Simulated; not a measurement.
# InSb, r2SCAN: a self-consistent calculation at fixed positions

Program: an electronic-structure code (development build), plane waves with its own PAW datasets. The cell is strained, with displaced atoms. It was generated, and needn't be a real material.

## Input

Lengths are in Å, energies in eV and positions fractional. Keys for the starting density, mixing and convergence are left out.

```yaml
crystal:
  lattice:
    - [5.627772, 0.008635, 0.00717]
    - [0.004487, 2.920023, 0.013446]
    - [0.003913, 0.014123, 3.079983]
  atoms:
    - { symbol: In, position: [0.006261, 0.993444, 0.009435] }
    - { symbol: Sb, position: [0.519, 0.962978, 0.316291] }
kpoints:
  mp_grid: { grid: [3, 6, 6], shift: [0.5, 0.0, 0.0] }
magnetization:
  spin_polarized: false
scf:
  occupations: { method: methfessel_paxton, width: 0.0132 }
  lower_state_search: "off"
hamiltonian:
  pseudopotentials: { kind: paw }
  xc: r2scan
basis:
  ecutwfc: 500
```

## Result

- Free energy: -12110.7348 eV per cell, -6055.3674 eV per atom (its zero depends on the PAW datasets)
- Energy extrapolated to zero smearing: -12110.7347 eV per cell
- Valence electrons: 28
- k-points at the start of the run: 56
- Spin: not polarised

Electrons near each atom are the smooth valence density's integral over a sphere (radii in Å: In 1.40, Sb 1.40). The spheres may overlap, only waves up to 11 Å⁻¹ are summed, and the values aren't ionic charges.

| Atom | Electrons |
|---|---|
| In 1 | 11.50 |
| Sb 2 | 13.14 |

Long-wave Fourier components of the smooth valence density, as its integral over the cell times exp(-iG·r), in electrons:

| h k l | d, Å | Re | Im |
|---|---|---|---|
| 1 0 0 | 5.628 | -1.62 | 1.06 |
| 0 0 1 | 3.080 | 4.05 | -8.79 |
| 0 1 0 | 2.920 | 15.8 | 2.30 |
| 2 0 0 | 2.814 | 15.2 | -2.54 |
| 1 0 1 | 2.705 | 11.0 | 6.30 |
| 1 0 -1 | 2.699 | 9.21 | -7.60 |
| 1 1 0 | 2.595 | -1.21 | -0.86 |
| 1 -1 0 | 2.589 | -0.80 | 2.16 |
| 0 1 1 | 2.129 | 4.02 | -6.29 |
| 0 1 -1 | 2.109 | 1.32 | 5.50 |
| 2 0 1 | 2.080 | 1.25 | -5.49 |
| 2 0 -1 | 2.075 | 3.91 | 5.86 |
| 2 1 0 | 2.029 | 10.7 | -0.21 |
| 2 -1 0 | 2.023 | 10.0 | -3.24 |

This state isn't known to be the ground state.
